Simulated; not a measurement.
# SrF6GeTe, a composed functional: a self-consistent calculation at fixed positions

Program: an electronic-structure code (development build), plane waves with its own PAW datasets. The cell is a known structure type with other elements put in, at an estimated volume. It was generated, and needn't be a real material.

## Input

Lengths are in Å, energies in eV and positions fractional. Keys for the starting density, mixing and convergence are left out.

```yaml
crystal:
  lattice:
    - [2.677805, 4.638094, 0.0]
    - [-2.677805, 4.638094, 0.0]
    - [0.0, 0.0, 5.713252]
  atoms:
    - { symbol: Sr, position: [0.0, 0.0, 0.0] }
    - { symbol: F, position: [0.38, 0.625, 0.3111] }
    - { symbol: F, position: [0.995, 0.38, 0.3111] }
    - { symbol: F, position: [0.625, 0.995, 0.3111] }
    - { symbol: F, position: [0.995, 0.625, 0.6889] }
    - { symbol: F, position: [0.625, 0.38, 0.6889] }
    - { symbol: F, position: [0.38, 0.995, 0.6889] }
    - { symbol: Ge, position: [0.6667, 0.6666, 0.5] }
    - { symbol: Te, position: [0.3333, 0.3334, 0.5] }
kpoints:
  mp_grid: { grid: [4, 4, 3], shift: [0.0, 0.0, 0.5] }
magnetization:
  spin_polarized: false
scf:
  occupations: { method: fermi_dirac }
  lower_state_search: "off"
hamiltonian:
  pseudopotentials: { kind: paw }
  xc: { exchange: { rpbe: 0.74, b88: 0.26 }, correlation: pbe }
basis:
  ecutwfc: 420
```

## Result

- Free energy: -19701.9347 eV per cell, -2189.1039 eV per atom (its zero depends on the PAW datasets)
- Energy extrapolated to zero smearing: -19701.8723 eV per cell
- Valence electrons: 82
- k-points at the start of the run: 17
- Spin: not polarised

Electrons near each atom are the smooth valence density's integral over a sphere (radii in Å: Sr 1.40, F 0.96, Ge 1.40, Te 1.40). The spheres may overlap, only waves up to 11 Å⁻¹ are summed, and the values aren't ionic charges.

| Atom | Electrons |
|---|---|
| Sr 1 | 7.94 |
| F 2 | 6.81 |
| F 3 | 6.81 |
| F 4 | 6.81 |
| F 5 | 6.81 |
| F 6 | 6.81 |
| F 7 | 6.81 |
| Ge 8 | 13.74 |
| Te 9 | 14.77 |

Long-wave Fourier components of the smooth valence density, as its integral over the cell times exp(-iG·r), in electrons:

| h k l | d, Å | Re | Im |
|---|---|---|---|
| 0 0 1 | 5.713 | -32.6 | 0.00 |
| 0 1 0 | 4.638 | -10.8 | 0.06 |
| 1 0 0 | 4.638 | -10.8 | 0.06 |
| 1 1 0 | 4.638 | -10.8 | -0.06 |
| 0 1 1 | 3.601 | 18.0 | -0.21 |
| 0 1 -1 | 3.601 | 18.0 | -0.21 |
| 1 0 1 | 3.601 | 18.0 | -0.21 |
| 1 0 -1 | 3.601 | 18.0 | -0.21 |
| 1 1 1 | 3.601 | 18.0 | 0.21 |
| 1 1 -1 | 3.601 | 18.0 | 0.21 |
| 0 0 2 | 2.857 | -0.54 | 0.00 |
| 1 2 0 | 2.678 | 7.26 | 0.00 |
| 1 -1 0 | 2.678 | 7.26 | 0.00 |
| 2 1 0 | 2.678 | 7.27 | 0.00 |

This state isn't known to be the ground state.
